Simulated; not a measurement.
# Ge6Ta3, PBE: a self-consistent calculation at fixed positions

Program: an electronic-structure code (development build), plane waves with its own PAW datasets. The cell is disordered. It was generated, and needn't be a real material.

## Input

Lengths are in Å, energies in eV and positions fractional. Keys for the starting density, mixing and convergence are left out.

```yaml
crystal:
  lattice:
    - [4.762416, -0.533888, -0.225987]
    - [-0.275019, 5.268213, 0.602881]
    - [0.373417, 0.172433, 6.223159]
  atoms:
    - { symbol: Ge, position: [0.965356, 0.139993, 0.758556] }
    - { symbol: Ge, position: [0.68231, 0.120496, 0.391243] }
    - { symbol: Ge, position: [0.614483, 0.777698, 0.732694] }
    - { symbol: Ge, position: [0.257343, 0.84574, 0.071708] }
    - { symbol: Ge, position: [0.045085, 0.206111, 0.123067] }
    - { symbol: Ge, position: [0.142696, 0.552811, 0.831124] }
    - { symbol: Ta, position: [0.079975, 0.856671, 0.470345] }
    - { symbol: Ta, position: [0.566815, 0.312519, 0.963412] }
    - { symbol: Ta, position: [0.323289, 0.411077, 0.443937] }
kpoints:
  mp_grid: { grid: [4, 4, 3], shift: [0.5, 0.5, 0.5] }
magnetization:
  spin_polarized: false
scf:
  occupations: { method: fermi_dirac }
  lower_state_search: "off"
hamiltonian:
  pseudopotentials: { kind: paw }
  xc: pbe
basis:
  ecutwfc: 420
```

## Result

- Free energy: -55559.6512 eV per cell, -6173.2946 eV per atom (its zero depends on the PAW datasets)
- Energy extrapolated to zero smearing: -55559.5539 eV per cell
- Valence electrons: 123
- k-points at the start of the run: 24
- Spin: not polarised

Electrons near each atom are the smooth valence density's integral over a sphere (radii in Å: Ge 1.40, Ta 1.40). The spheres may overlap, only waves up to 11 Å⁻¹ are summed, and the values aren't ionic charges.

| Atom | Electrons |
|---|---|
| Ge 1 | 13.58 |
| Ge 2 | 13.37 |
| Ge 3 | 13.32 |
| Ge 4 | 13.29 |
| Ge 5 | 13.75 |
| Ge 6 | 13.71 |
| Ta 7 | 11.46 |
| Ta 8 | 11.35 |
| Ta 9 | 11.19 |

Long-wave Fourier components of the smooth valence density, as its integral over the cell times exp(-iG·r), in electrons:

| h k l | d, Å | Re | Im |
|---|---|---|---|
| 0 0 1 | 6.174 | 5.74 | 10.5 |
| 0 1 0 | 5.183 | 11.1 | -10.2 |
| 1 0 0 | 4.728 | 11.3 | -12.6 |
| 0 1 1 | 4.278 | -17.8 | -13.4 |
| 1 -1 0 | 3.832 | -3.93 | 20.2 |
| 1 0 1 | 3.815 | -2.61 | -7.87 |
| 0 1 -1 | 3.719 | 7.09 | 6.04 |
| 1 0 -1 | 3.695 | 10.8 | -12.6 |
| 1 -1 -1 | 3.375 | 6.31 | -9.00 |
| 1 1 0 | 3.230 | 19.0 | 5.17 |
| 1 -1 1 | 3.148 | -22.4 | 3.03 |
| 0 0 2 | 3.087 | 1.37 | 9.19 |
| 1 1 1 | 3.002 | 5.50 | -26.5 |
| 0 1 2 | 2.834 | 5.81 | -13.6 |

This state isn't known to be the ground state.
